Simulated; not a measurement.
# Zn2Ru4O8, PBE: a self-consistent calculation at fixed positions

Program: an electronic-structure code (development build), plane waves with its own PAW datasets. The cell is disordered. It was generated, and needn't be a real material.

## Input

Lengths are in Å, energies in eV and positions fractional. Keys for the starting density, mixing and convergence are left out.

```yaml
crystal:
  lattice:
    - [5.70917, -0.563109, -0.4866]
    - [-0.297505, 6.364835, -0.711195]
    - [-0.007684, -0.414482, 4.835876]
  atoms:
    - { symbol: Zn, position: [0.969748, 0.118383, 0.003109] }
    - { symbol: Zn, position: [0.050611, 0.816311, 0.606584] }
    - { symbol: Ru, position: [0.996999, 0.401866, 0.662177] }
    - { symbol: Ru, position: [0.540318, 0.112237, 0.203132] }
    - { symbol: Ru, position: [0.631884, 0.569011, 0.386585] }
    - { symbol: Ru, position: [0.418994, 0.681989, 0.897391] }
    - { symbol: O, position: [0.968581, 0.56103, 0.140845] }
    - { symbol: O, position: [0.896883, 0.047647, 0.410862] }
    - { symbol: O, position: [0.30897, 0.275121, 0.908265] }
    - { symbol: O, position: [0.167585, 0.892747, 0.156173] }
    - { symbol: O, position: [0.373331, 0.81656, 0.395864] }
    - { symbol: O, position: [0.394767, 0.00681, 0.72545] }
    - { symbol: O, position: [0.362323, 0.309283, 0.556971] }
    - { symbol: O, position: [0.639428, 0.198903, 0.697131] }
kpoints:
  mp_grid: { grid: [3, 3, 4], shift: [0.5, 0.5, 0.5] }
magnetization:
  spin_polarized: false
scf:
  occupations: { method: fermi_dirac }
  lower_state_search: "off"
hamiltonian:
  pseudopotentials: { kind: paw }
  xc: pbe
basis:
  ecutwfc: 420
```

## Result

- Free energy: -34661.4436 eV per cell, -2475.8174 eV per atom (its zero depends on the PAW datasets)
- Energy extrapolated to zero smearing: -34661.1930 eV per cell
- Valence electrons: 136
- k-points at the start of the run: 18
- Spin: not polarised

Electrons near each atom are the smooth valence density's integral over a sphere (radii in Å: Zn 1.40, Ru 1.40, O 0.95). The spheres may overlap, only waves up to 11 Å⁻¹ are summed, and the values aren't ionic charges.

| Atom | Electrons |
|---|---|
| Zn 1 | 11.20 |
| Zn 2 | 11.30 |
| Ru 3 | 14.70 |
| Ru 4 | 14.68 |
| Ru 5 | 14.67 |
| Ru 6 | 14.66 |
| O 7 | 5.34 |
| O 8 | 5.46 |
| O 9 | 5.43 |
| O 10 | 5.42 |
| O 11 | 5.44 |
| O 12 | 5.44 |
| O 13 | 5.38 |
| O 14 | 5.39 |

Long-wave Fourier components of the smooth valence density, as its integral over the cell times exp(-iG·r), in electrons:

| h k l | d, Å | Re | Im |
|---|---|---|---|
| 0 1 0 | 6.215 | 4.14 | -3.10 |
| 1 0 0 | 5.673 | -4.75 | -6.82 |
| 0 0 1 | 4.733 | -5.61 | 4.43 |
| 1 -1 0 | 4.549 | -9.94 | -2.71 |
| 0 1 -1 | 4.211 | 4.61 | 3.93 |
| 1 1 0 | 3.905 | 9.46 | -8.79 |
| 1 0 -1 | 3.841 | -15.4 | -18.9 |
| 1 0 1 | 3.458 | 10.4 | 1.14 |
| 0 1 1 | 3.437 | 12.7 | -12.3 |
| 1 -1 1 | 3.395 | -11.8 | 10.4 |
| 1 1 -1 | 3.368 | 2.52 | 0.01 |
| 1 -1 -1 | 3.175 | 7.73 | 16.9 |
| 0 2 0 | 3.107 | -1.91 | -14.3 |
| 1 -2 0 | 2.919 | -11.4 | -6.18 |

This state isn't known to be the ground state.
